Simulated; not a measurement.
# Pd3Cd3Pr3, PBE: a self-consistent calculation at fixed positions

Program: an electronic-structure code (development build), plane waves with its own PAW datasets. The cell matches entry 1527551 of the Crystallography Open Database, at 1.045 times its volume per atom.

## Input

Lengths are in Å, energies in eV and positions fractional. Keys for the starting density, mixing and convergence are left out.

```yaml
crystal:
  lattice:
    - [7.7751155, 0.0, 0.0]
    - [-3.88755775, 6.73345095, 0.0]
    - [0.0, 0.0, 4.08848086]
  symmetry: { detect: false, time_reversal: true }
  atoms:
    - { symbol: Pd, position: [0.3333, 0.6667, 0.0], spin: 1.0 }
    - { symbol: Pd, position: [0.6667, 0.3333, 0.0], spin: 1.0 }
    - { symbol: Cd, position: [0.25, 0.0, 0.0] }
    - { symbol: Cd, position: [0.75, 0.75, 0.0] }
    - { symbol: Cd, position: [0.0, 0.25, 0.0] }
    - { symbol: Pd, position: [0.0, 0.0, 0.5], spin: 1.0 }
    - { symbol: Pr, position: [0.59, 0.0, 0.5], spin: 2.0 }
    - { symbol: Pr, position: [0.41, 0.41, 0.5], spin: 2.0 }
    - { symbol: Pr, position: [0.0, 0.59, 0.5], spin: 2.0 }
kpoints:
  mp_grid: { grid: [3, 3, 5], shift: [0.0, 0.0, 0.5] }
magnetization:
  spin_polarized: true
scf:
  occupations: { method: fermi_dirac }
  lower_state_search: standard
hamiltonian:
  pseudopotentials: { kind: paw }
  xc: pbe
basis:
  ecutwfc: 420
```

## Result

- Free energy: -66491.5543 eV per cell, -7387.9505 eV per atom (its zero depends on the PAW datasets)
- Energy extrapolated to zero smearing: -66491.2464 eV per cell
- Valence electrons: 153
- k-points at the start of the run: 23
- Spin: collinear
- Total spin moment of the cell: about 7.4 μB

Electrons near each atom are the smooth valence density's integral over a sphere (radii in Å: Pd 1.40, Cd 1.40, Pr 1.40). The spheres may overlap, only waves up to 11 Å⁻¹ are summed, and the values aren't ionic charges. The spin moments are the program's own, from other spheres that don't overlap.

| Atom | Electrons | Spin moment, μB |
|---|---|---|
| Pd 1 | 17.28 | -0.02 |
| Pd 2 | 17.28 | -0.02 |
| Cd 3 | 18.82 | 0.01 |
| Cd 4 | 18.82 | 0.01 |
| Cd 5 | 18.82 | 0.01 |
| Pd 6 | 17.29 | -0.01 |
| Pr 7 | 10.41 | 2.22 |
| Pr 8 | 10.41 | 2.22 |
| Pr 9 | 10.41 | 2.22 |

Long-wave Fourier components of the smooth valence density, as its integral over the cell times exp(-iG·r), in electrons:

| h k l | d, Å | Re | Im |
|---|---|---|---|
| 0 1 0 | 6.734 | 10.9 | 0.00 |
| 1 0 0 | 6.733 | 10.9 | 0.00 |
| 1 -1 0 | 6.733 | 10.9 | 0.00 |
| 0 0 1 | 4.088 | 38.1 | 0.01 |
| 1 1 0 | 3.888 | 16.2 | -16.2 |
| 1 -2 0 | 3.888 | 16.2 | -16.2 |
| 2 -1 0 | 3.888 | 16.2 | 16.2 |
| 0 1 1 | 3.495 | -6.60 | 0.00 |
| 0 1 -1 | 3.495 | -6.60 | 0.00 |
| 1 0 1 | 3.495 | -6.60 | 0.00 |
| 1 0 -1 | 3.495 | -6.60 | 0.00 |
| 1 -1 1 | 3.495 | -6.62 | 0.00 |
| 1 -1 -1 | 3.495 | -6.62 | 0.00 |
| 0 2 0 | 3.367 | -2.40 | 0.00 |

This state isn't known to be the ground state. An open f shell has many self-consistent states, and a run often ends in a higher one.
